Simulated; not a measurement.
# Pd2B2Ge2, PBE with spin-orbit coupling: a self-consistent calculation at fixed positions

Program: an electronic-structure code (development build), plane waves with its own PAW datasets. The cell is a known structure type with other elements put in, at an estimated volume. It was generated, and needn't be a real material.

## Input

Lengths are in Å, energies in eV and positions fractional. Keys for the starting density, mixing and convergence are left out.

```yaml
crystal:
  lattice:
    - [1.885697, 3.266119, 0.0]
    - [-1.885697, 3.266119, 0.0]
    - [0.0, 0.0, 6.300277]
  atoms:
    - { symbol: Pd, position: [0.3333, 0.3334, 0.7119] }
    - { symbol: Pd, position: [0.6666, 0.6667, 0.2119] }
    - { symbol: B, position: [0.0, 0.0, 0.0] }
    - { symbol: B, position: [0.0, 0.0, 0.5] }
    - { symbol: Ge, position: [0.3333, 0.3334, 0.2752] }
    - { symbol: Ge, position: [0.6666, 0.6667, 0.7752] }
kpoints:
  mp_grid: { grid: [6, 6, 3], shift: [0.0, 0.0, 0.5] }
magnetization:
  noncollinear: true
  spin_orbit: true
scf:
  occupations: { method: cold, width: 0.252 }
hamiltonian:
  pseudopotentials: { kind: paw_fr }
  xc: pbe
basis:
  ecutwfc: 420
```

## Result

- Free energy: -22844.6054 eV per cell, -3807.4342 eV per atom (its zero depends on the PAW datasets)
- Energy extrapolated to zero smearing: -22844.6157 eV per cell
- Valence electrons: 70
- k-points at the start of the run: 34
- Spin: spinor wavefunctions, with every site's spin moment under 0.01 μB

Electrons near each atom are the smooth valence density's integral over a sphere (radii in Å: Pd 1.40, B 1.15, Ge 1.40). The spheres may overlap, only waves up to 11 Å⁻¹ are summed, and the values aren't ionic charges.

| Atom | Electrons |
|---|---|
| Pd 1 | 17.90 |
| Pd 2 | 17.90 |
| B 3 | 2.33 |
| B 4 | 2.33 |
| Ge 5 | 13.75 |
| Ge 6 | 13.75 |

Long-wave Fourier components of the smooth valence density, as its integral over the cell times exp(-iG·r), in electrons:

| h k l | d, Å | Re | Im |
|---|---|---|---|
| 0 1 0 | 3.266 | -19.5 | 0.01 |
| 1 0 0 | 3.266 | -19.5 | -0.01 |
| 1 1 0 | 3.266 | -19.5 | 0.00 |
| 0 0 2 | 3.150 | -37.5 | -4.93 |
| 0 1 1 | 2.900 | 2.91 | 7.21 |
| 0 1 -1 | 2.900 | -2.90 | 7.21 |
| 1 0 1 | 2.900 | 2.90 | 7.21 |
| 1 0 -1 | 2.900 | -2.91 | 7.21 |
| 1 1 1 | 2.900 | -2.90 | -7.21 |
| 1 1 -1 | 2.900 | 2.90 | -7.21 |
| 0 1 2 | 2.267 | 16.8 | 1.57 |
| 0 1 -2 | 2.267 | 16.8 | -1.58 |
| 1 0 2 | 2.267 | 16.8 | 1.58 |
| 1 0 -2 | 2.267 | 16.8 | -1.57 |

This state isn't known to be the ground state.
